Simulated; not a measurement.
# CH2Cl2, a composed functional: a self-consistent calculation at fixed positions

Program: an electronic-structure code (development build), plane waves with its own PAW datasets. The system is an isolated atom, molecule or cluster in a periodic box.

## Input

Lengths are in Å, energies in eV and positions fractional. Keys for the starting density, mixing and convergence are left out.

```yaml
crystal:
  lattice:
    - [10.265911, 0.0, 0.0]
    - [0.0, 10.628034, 0.0]
    - [0.0, 0.0, 9.85685]
  atoms:
    - { symbol: C, position: [0.505299862, 0.451979285, 0.529438108], spin: 0.3333 }
    - { symbol: H, position: [0.475918642, 0.390124273, 0.609173314] }
    - { symbol: Cl, position: [0.503112514, 0.609875727, 0.599312422], spin: 0.3333 }
    - { symbol: Cl, position: [0.397968869, 0.44505527, 0.390826686], spin: 0.3333 }
    - { symbol: H, position: [0.602031131, 0.436329685, 0.498995272] }
kpoints:
  mp_grid: { grid: [1, 1, 1], shift: [0.0, 0.0, 0.0] }
magnetization:
  spin_polarized: true
scf:
  occupations: { method: fermi_dirac }
hamiltonian:
  pseudopotentials: { kind: paw }
  xc: { exchange: { slater: 0.67, rpw86: 0.33 }, correlation: lyp }
basis:
  ecutwfc: 420
total_charge: 1
```

## Result

- Free energy: -2366.3678 eV per cell, -473.2736 eV per atom (its zero depends on the PAW datasets)
- Energy extrapolated to zero smearing: -2366.2957 eV per cell
- Valence electrons: 19
- k-points at the start of the run: 1
- Spin: collinear
- Total spin moment of the cell: about 1.0 μB

Electrons near each atom are the smooth valence density's integral over a sphere (radii in Å: C 1.06, H 0.66, Cl 1.28). The spheres may overlap, only waves up to 11 Å⁻¹ are summed, and the values aren't ionic charges. The spin moments are the program's own, from other spheres that don't overlap.

| Atom | Electrons | Spin moment, μB |
|---|---|---|
| C 1 | 4.38 | 0.01 |
| H 2 | 0.85 | 0.02 |
| Cl 3 | 6.05 | 0.22 |
| Cl 4 | 6.12 | 0.18 |
| H 5 | 0.88 | 0.02 |

Long-wave Fourier components of the smooth valence density, as its integral over the cell times exp(-iG·r), in electrons:

| h k l | d, Å | Re | Im |
|---|---|---|---|
| 0 1 0 | 10.628 | -15.8 | -0.04 |
| 1 0 0 | 10.266 | -16.6 | -3.16 |
| 0 0 1 | 9.857 | -15.1 | 0.88 |
| 1 1 0 | 7.384 | 12.6 | 2.44 |
| 1 -1 0 | 7.384 | 14.9 | 3.17 |
| 0 1 1 | 7.227 | 9.69 | 0.03 |
| 0 1 -1 | 7.227 | 15.6 | 0.40 |
| 1 0 1 | 7.110 | 11.0 | 0.64 |
| 1 0 -1 | 7.110 | 15.5 | 3.74 |
| 1 1 1 | 5.910 | -5.73 | -0.39 |
| 1 1 -1 | 5.910 | -14.8 | -3.28 |
| 1 -1 1 | 5.910 | -12.4 | -1.85 |
| 1 -1 -1 | 5.910 | -11.2 | -2.24 |
| 0 2 0 | 5.314 | 8.59 | 1.20 |

This state isn't known to be the ground state.
